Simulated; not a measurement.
# As4K4Pd2, a composed functional: a self-consistent calculation at fixed positions

Program: an electronic-structure code (development build), plane waves with its own PAW datasets. The cell is a known structure type with other elements put in, then strained and with its atoms displaced. It was generated, and needn't be a real material.

## Input

Lengths are in Å, energies in eV and positions fractional. Keys for the starting density, mixing and convergence are left out.

```yaml
crystal:
  lattice:
    - [6.336248, -0.128561, 0.077115]
    - [3.308702, -7.574009, 0.026779]
    - [-0.071593, -0.01, -5.937615]
  atoms:
    - { symbol: As, position: [0.253668, 0.790593, 0.77584] }
    - { symbol: As, position: [0.708009, 0.234898, 0.250917] }
    - { symbol: As, position: [0.02618, 0.223088, 0.301924] }
    - { symbol: As, position: [0.940077, 0.77452, 0.736569] }
    - { symbol: K, position: [0.399258, 0.155959, 0.753029] }
    - { symbol: K, position: [0.552148, 0.873379, 0.256294] }
    - { symbol: Pd, position: [0.989854, 0.01965, 0.042544] }
    - { symbol: Pd, position: [0.006807, 0.016611, 0.490164] }
    - { symbol: K, position: [0.703774, 0.595209, 0.759708] }
    - { symbol: K, position: [0.27202, 0.416974, 0.23914] }
kpoints:
  mp_grid: { grid: [3, 3, 3], shift: [0.5, 0.0, 0.5] }
magnetization:
  spin_polarized: false
scf:
  occupations: { method: methfessel_paxton, width: 0.19 }
  lower_state_search: "off"
hamiltonian:
  pseudopotentials: { kind: paw }
  xc: { exchange: pbe, correlation: none }
basis:
  ecutwfc: 420
```

## Result

- Free energy: -39125.3245 eV per cell, -3912.5325 eV per atom (its zero depends on the PAW datasets)
- Energy extrapolated to zero smearing: -39125.3251 eV per cell
- Valence electrons: 132
- k-points at the start of the run: 14
- Spin: not polarised

Electrons near each atom are the smooth valence density's integral over a sphere (radii in Å: As 1.40, K 1.40, Pd 1.40). The spheres may overlap, only waves up to 11 Å⁻¹ are summed, and the values aren't ionic charges.

| Atom | Electrons |
|---|---|
| As 1 | 14.61 |
| As 2 | 14.93 |
| As 3 | 15.24 |
| As 4 | 14.52 |
| K 5 | 7.83 |
| K 6 | 7.84 |
| Pd 7 | 17.53 |
| Pd 8 | 17.75 |
| K 9 | 8.05 |
| K 10 | 8.03 |

Long-wave Fourier components of the smooth valence density, as its integral over the cell times exp(-iG·r), in electrons:

| h k l | d, Å | Re | Im |
|---|---|---|---|
| 0 1 0 | 7.505 | 39.2 | -4.52 |
| 0 0 1 | 5.936 | -3.07 | -4.70 |
| 1 1 0 | 5.917 | 35.7 | -3.62 |
| 1 0 0 | 5.754 | 37.5 | 0.37 |
| 0 1 1 | 4.665 | -47.6 | 0.78 |
| 0 1 -1 | 4.647 | 44.2 | 8.10 |
| 1 1 -1 | 4.236 | 10.5 | 10.9 |
| 1 0 -1 | 4.181 | -16.0 | 1.46 |
| 1 1 1 | 4.147 | -7.29 | -3.31 |
| 1 0 1 | 4.084 | 5.31 | -2.36 |
| 1 2 0 | 4.002 | 21.3 | -9.33 |
| 1 -1 0 | 3.853 | 20.0 | 0.08 |
| 0 2 0 | 3.753 | -14.0 | -2.94 |
| 1 2 -1 | 3.337 | 43.3 | 7.11 |

This state isn't known to be the ground state.
